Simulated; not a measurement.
# PbNi6O8, PBE: a self-consistent calculation at fixed positions

Program: an electronic-structure code (development build), plane waves with its own PAW datasets. The cell is a known structure type with other elements put in, then strained and with its atoms displaced. It was generated, and needn't be a real material.

## Input

Lengths are in Å, energies in eV and positions fractional. Keys for the starting density, mixing and convergence are left out.

```yaml
crystal:
  lattice:
    - [-0.003336, 4.680802, 4.678887]
    - [4.700689, -0.032857, 4.708408]
    - [4.661818, 4.671452, 0.006013]
  atoms:
    - { symbol: Pb, position: [0.999264, 0.99675, 0.998539] }
    - { symbol: Ni, position: [1.0e-06, 0.995692, 0.516081] }
    - { symbol: Ni, position: [0.493426, 0.498854, 0.004723] }
    - { symbol: Ni, position: [0.500563, 0.001353, 0.996718] }
    - { symbol: Ni, position: [0.995276, 0.502463, 0.504369] }
    - { symbol: Ni, position: [0.512344, 0.996422, 0.496858] }
    - { symbol: Ni, position: [0.99762, 0.502494, 0.003079] }
    - { symbol: O, position: [0.148869, 0.159618, 0.137256] }
    - { symbol: O, position: [0.433693, 0.85164, 0.857999] }
    - { symbol: O, position: [0.15112, 0.147301, 0.559574] }
    - { symbol: O, position: [0.857489, 0.434139, 0.8499] }
    - { symbol: O, position: [0.56581, 0.1422, 0.141152] }
    - { symbol: O, position: [0.855392, 0.854342, 0.859996] }
    - { symbol: O, position: [0.151333, 0.5683, 0.148921] }
    - { symbol: O, position: [0.856312, 0.852881, 0.4419] }
kpoints:
  mp_grid: { grid: [4, 4, 4], shift: [0.5, 0.5, 0.5] }
magnetization:
  spin_polarized: false
scf:
  occupations: { method: fermi_dirac, width: 0.0862 }
  lower_state_search: "off"
hamiltonian:
  pseudopotentials: { kind: paw }
  xc: pbe
basis:
  ecutwfc: 420
```

## Result

- Free energy: -51476.4034 eV per cell, -3431.7602 eV per atom (its zero depends on the PAW datasets)
- Energy extrapolated to zero smearing: -51476.3489 eV per cell
- Valence electrons: 170
- k-points at the start of the run: 32
- Spin: not polarised

Electrons near each atom are the smooth valence density's integral over a sphere (radii in Å: Pb 1.40, Ni 1.38, O 0.95). The spheres may overlap, only waves up to 11 Å⁻¹ are summed, and the values aren't ionic charges.

| Atom | Electrons |
|---|---|
| Pb 1 | 11.93 |
| Ni 2 | 17.88 |
| Ni 3 | 17.93 |
| Ni 4 | 17.97 |
| Ni 5 | 17.99 |
| Ni 6 | 17.91 |
| Ni 7 | 17.87 |
| O 8 | 5.59 |
| O 9 | 5.61 |
| O 10 | 5.60 |
| O 11 | 5.62 |
| O 12 | 5.62 |
| O 13 | 5.65 |
| O 14 | 5.64 |
| O 15 | 5.62 |

Long-wave Fourier components of the smooth valence density, as its integral over the cell times exp(-iG·r), in electrons:

| h k l | d, Å | Re | Im |
|---|---|---|---|
| 0 1 0 | 5.453 | 20.7 | 1.18 |
| 1 0 0 | 5.407 | 20.9 | 0.96 |
| 1 1 1 | 5.402 | 21.4 | 1.50 |
| 0 0 1 | 5.393 | 21.4 | 1.55 |
| 1 0 1 | 4.692 | -32.2 | 0.41 |
| 1 1 0 | 4.691 | -32.3 | 2.55 |
| 0 1 1 | 4.683 | -31.4 | 1.27 |
| 1 -1 0 | 3.330 | -17.7 | 0.64 |
| 1 2 1 | 3.326 | -17.6 | 1.66 |
| 0 1 -1 | 3.326 | -17.3 | -2.84 |
| 2 1 1 | 3.309 | -17.4 | 1.72 |
| 1 0 -1 | 3.301 | -17.5 | -4.16 |
| 1 1 2 | 3.300 | -17.8 | -0.76 |
| 1 -1 1 | 2.842 | -4.00 | 0.97 |

This state isn't known to be the ground state.
